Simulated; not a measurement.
# NH3, r2SCAN: a self-consistent calculation at fixed positions

Program: an electronic-structure code (development build), plane waves with its own PAW datasets. The system is an isolated atom, molecule or cluster in a periodic box.

## Input

Lengths are in Å, energies in eV and positions fractional. Keys for the starting density, mixing and convergence are left out.

```yaml
crystal:
  lattice:
    - [10.631879, 0.0, 0.0]
    - [0.0, 10.434823, 0.0]
    - [0.0, 0.0, 9.517043]
  atoms:
    - { symbol: "N", position: [0.505875271, 0.533468351, 0.528900565] }
    - { symbol: H, position: [0.421700965, 0.570335426, 0.471099435] }
    - { symbol: H, position: [0.462450792, 0.429664574, 0.521728261] }
    - { symbol: H, position: [0.578299035, 0.548916063, 0.472066906] }
kpoints:
  mp_grid: { grid: [1, 1, 1], shift: [0.0, 0.0, 0.0] }
magnetization:
  spin_polarized: false
scf:
  occupations: { method: fermi_dirac, width: 0.0414 }
  lower_state_search: "off"
hamiltonian:
  pseudopotentials: { kind: paw }
  xc: r2scan
basis:
  ecutwfc: 500
```

## Result

- Free energy: -432.7472 eV per cell, -108.1868 eV per atom (its zero depends on the PAW datasets)
- Energy extrapolated to zero smearing: -432.7472 eV per cell
- Valence electrons: 8
- k-points at the start of the run: 1
- Spin: not polarised

Electrons near each atom are the smooth valence density's integral over a sphere (radii in Å: N 1.02, H 0.66). The spheres may overlap, only waves up to 11 Å⁻¹ are summed, and the values aren't ionic charges.

| Atom | Electrons |
|---|---|
| N 1 | 5.26 |
| H 2 | 0.81 |
| H 3 | 0.72 |
| H 4 | 1.08 |

Long-wave Fourier components of the smooth valence density, as its integral over the cell times exp(-iG·r), in electrons:

| h k l | d, Å | Re | Im |
|---|---|---|---|
| 1 0 0 | 10.632 | -7.52 | 0.00 |
| 0 1 0 | 10.435 | -7.39 | 1.36 |
| 0 0 1 | 9.517 | -7.47 | 0.83 |
| 1 1 0 | 7.447 | 6.91 | -1.29 |
| 1 -1 0 | 7.447 | 7.01 | 1.23 |
| 1 0 1 | 7.091 | 7.00 | -0.82 |
| 1 0 -1 | 7.091 | 7.05 | 0.82 |
| 0 1 1 | 7.032 | 6.81 | -2.04 |
| 0 1 -1 | 7.032 | 7.01 | -0.48 |
| 1 1 1 | 5.865 | -6.34 | 1.94 |
| 1 1 -1 | 5.865 | -6.58 | 0.45 |
| 1 -1 1 | 5.865 | -6.64 | -0.35 |
| 1 -1 -1 | 5.865 | -6.48 | -1.94 |
| 2 0 0 | 5.316 | 6.27 | -0.01 |

This state isn't known to be the ground state.
